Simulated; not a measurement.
# Te6Mo6Ag, BLYP: a self-consistent calculation at fixed positions

Program: an electronic-structure code (development build), plane waves with its own PAW datasets. The cell is strained, with displaced atoms. It was generated, and needn't be a real material.

## Input

Lengths are in Å, energies in eV and positions fractional. Keys for the starting density, mixing and convergence are left out.

```yaml
crystal:
  lattice:
    - [-0.015353, 4.61622, 0.010875]
    - [8.928382, -2.337326, 0.103105]
    - [4.389872, -0.033687, -8.134081]
  atoms:
    - { symbol: Te, position: [0.906907, 0.754405, 0.6301] }
    - { symbol: Te, position: [0.130687, 0.24371, 0.343853] }
    - { symbol: Mo, position: [0.710048, 0.418175, 0.683449] }
    - { symbol: Mo, position: [0.293502, 0.55572, 0.34039] }
    - { symbol: Ag, position: [0.006221, 0.013689, 0.979657] }
    - { symbol: Mo, position: [0.874765, 0.672948, 0.390347] }
    - { symbol: Mo, position: [0.154733, 0.3186, 0.626489] }
    - { symbol: Te, position: [0.835241, 0.625609, 0.104057] }
    - { symbol: Te, position: [0.230199, 0.349192, 0.886927] }
    - { symbol: Te, position: [0.573292, 0.104097, 0.75896] }
    - { symbol: Te, position: [0.459537, 0.935285, 0.240639] }
    - { symbol: Mo, position: [0.699458, 0.363243, 0.444854] }
    - { symbol: Mo, position: [0.310901, 0.628009, 0.590238] }
kpoints:
  mp_grid: { grid: [4, 3, 3], shift: [0.5, 0.5, 0.5] }
magnetization:
  spin_polarized: false
scf:
  occupations: { method: fermi_dirac }
  lower_state_search: "off"
hamiltonian:
  pseudopotentials: { kind: paw }
  xc: blyp
basis:
  ecutwfc: 420
```

## Result

- Free energy: -79402.9620 eV per cell, -6107.9202 eV per atom (its zero depends on the PAW datasets)
- Energy extrapolated to zero smearing: -79402.8892 eV per cell
- Valence electrons: 199
- k-points at the start of the run: 18
- Spin: not polarised

Electrons near each atom are the smooth valence density's integral over a sphere (radii in Å: Te 1.40, Mo 1.40, Ag 1.40). The spheres may overlap, only waves up to 11 Å⁻¹ are summed, and the values aren't ionic charges.

| Atom | Electrons |
|---|---|
| Te 1 | 14.37 |
| Te 2 | 14.19 |
| Mo 3 | 13.22 |
| Mo 4 | 12.93 |
| Ag 5 | 18.02 |
| Mo 6 | 12.98 |
| Mo 7 | 13.18 |
| Te 8 | 14.14 |
| Te 9 | 14.40 |
| Te 10 | 14.36 |
| Te 11 | 14.09 |
| Mo 12 | 12.99 |
| Mo 13 | 12.92 |

Long-wave Fourier components of the smooth valence density, as its integral over the cell times exp(-iG·r), in electrons:

| h k l | d, Å | Re | Im |
|---|---|---|---|
| 0 0 1 | 8.187 | -29.8 | 5.83 |
| 0 1 0 | 7.902 | -26.5 | -8.78 |
| 0 1 1 | 7.765 | 60.7 | -4.39 |
| 0 1 -1 | 4.699 | 13.9 | -2.03 |
| 0 1 2 | 4.613 | 21.4 | 11.9 |
| 0 2 1 | 4.460 | 21.1 | -10.6 |
| 1 -1 0 | 4.435 | 15.0 | -5.43 |
| 1 0 0 | 4.427 | 19.7 | -3.01 |
| 1 -1 -1 | 4.141 | 14.4 | -2.64 |
| 1 0 1 | 4.116 | 2.91 | -1.36 |
| 0 0 2 | 4.093 | -6.07 | 1.85 |
| 0 2 0 | 3.951 | -2.00 | -4.72 |
| 0 2 2 | 3.882 | -5.69 | 1.59 |
| 1 0 -1 | 3.704 | 11.6 | 0.30 |

This state isn't known to be the ground state.
